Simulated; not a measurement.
# DyPd3Si, r2SCAN: a self-consistent calculation at fixed positions

Program: an electronic-structure code (development build), plane waves with its own PAW datasets. The cell is a known structure type with other elements put in, at an estimated volume. It was generated, and needn't be a real material.

## Input

Lengths are in Å, energies in eV and positions fractional. Keys for the starting density, mixing and convergence are left out.

```yaml
crystal:
  lattice:
    - [4.248789, 0.0, 0.0]
    - [0.0, 4.248789, 0.0]
    - [0.0, 0.0, 4.248789]
  atoms:
    - { symbol: Dy, position: [0.0, 0.0, 0.0] }
    - { symbol: Pd, position: [0.0, 0.5, 0.5] }
    - { symbol: Pd, position: [0.5, 0.0, 0.5] }
    - { symbol: Pd, position: [0.5, 0.5, 0.0] }
    - { symbol: Si, position: [0.5, 0.5, 0.5] }
kpoints:
  mp_grid: { grid: [4, 4, 4], shift: [0.5, 0.5, 0.5] }
magnetization:
  spin_polarized: false
scf:
  occupations: { method: fermi_dirac, width: 0.0104 }
  lower_state_search: "off"
hamiltonian:
  pseudopotentials: { kind: paw }
  xc: r2scan
basis:
  ecutwfc: 500
```

## Result

- Free energy: -32209.8942 eV per cell, -6441.9788 eV per atom (its zero depends on the PAW datasets)
- Energy extrapolated to zero smearing: -32209.8842 eV per cell
- Valence electrons: 78
- k-points at the start of the run: 4
- Spin: not polarised

Electrons near each atom are the smooth valence density's integral over a sphere (radii in Å: Dy 1.40, Pd 1.40, Si 1.40). The spheres may overlap, only waves up to 11 Å⁻¹ are summed, and the values aren't ionic charges.

| Atom | Electrons |
|---|---|
| Dy 1 | 17.93 |
| Pd 2 | 17.87 |
| Pd 3 | 17.87 |
| Pd 4 | 17.87 |
| Si 5 | 5.88 |

Long-wave Fourier components of the smooth valence density, as its integral over the cell times exp(-iG·r), in electrons:

| h k l | d, Å | Re | Im |
|---|---|---|---|
| 0 0 1 | 4.249 | -1.10 | 0.00 |
| 0 1 0 | 4.249 | -1.10 | 0.00 |
| 1 0 0 | 4.249 | -1.10 | 0.00 |
| 0 1 1 | 3.004 | 2.06 | 0.00 |
| 0 1 -1 | 3.004 | 2.06 | 0.00 |
| 1 0 1 | 3.004 | 2.06 | 0.00 |
| 1 0 -1 | 3.004 | 2.06 | 0.00 |
| 1 1 0 | 3.004 | 2.06 | 0.00 |
| 1 -1 0 | 3.004 | 2.06 | 0.00 |
| 1 1 1 | 2.453 | 39.2 | 0.00 |
| 1 1 -1 | 2.453 | 39.2 | 0.00 |
| 1 -1 1 | 2.453 | 39.2 | 0.00 |
| 1 -1 -1 | 2.453 | 39.2 | 0.00 |
| 0 0 2 | 2.124 | 33.7 | 0.00 |

A later search on this cell and these settings reached a state 130 meV per atom lower, so the state above isn't the ground state.
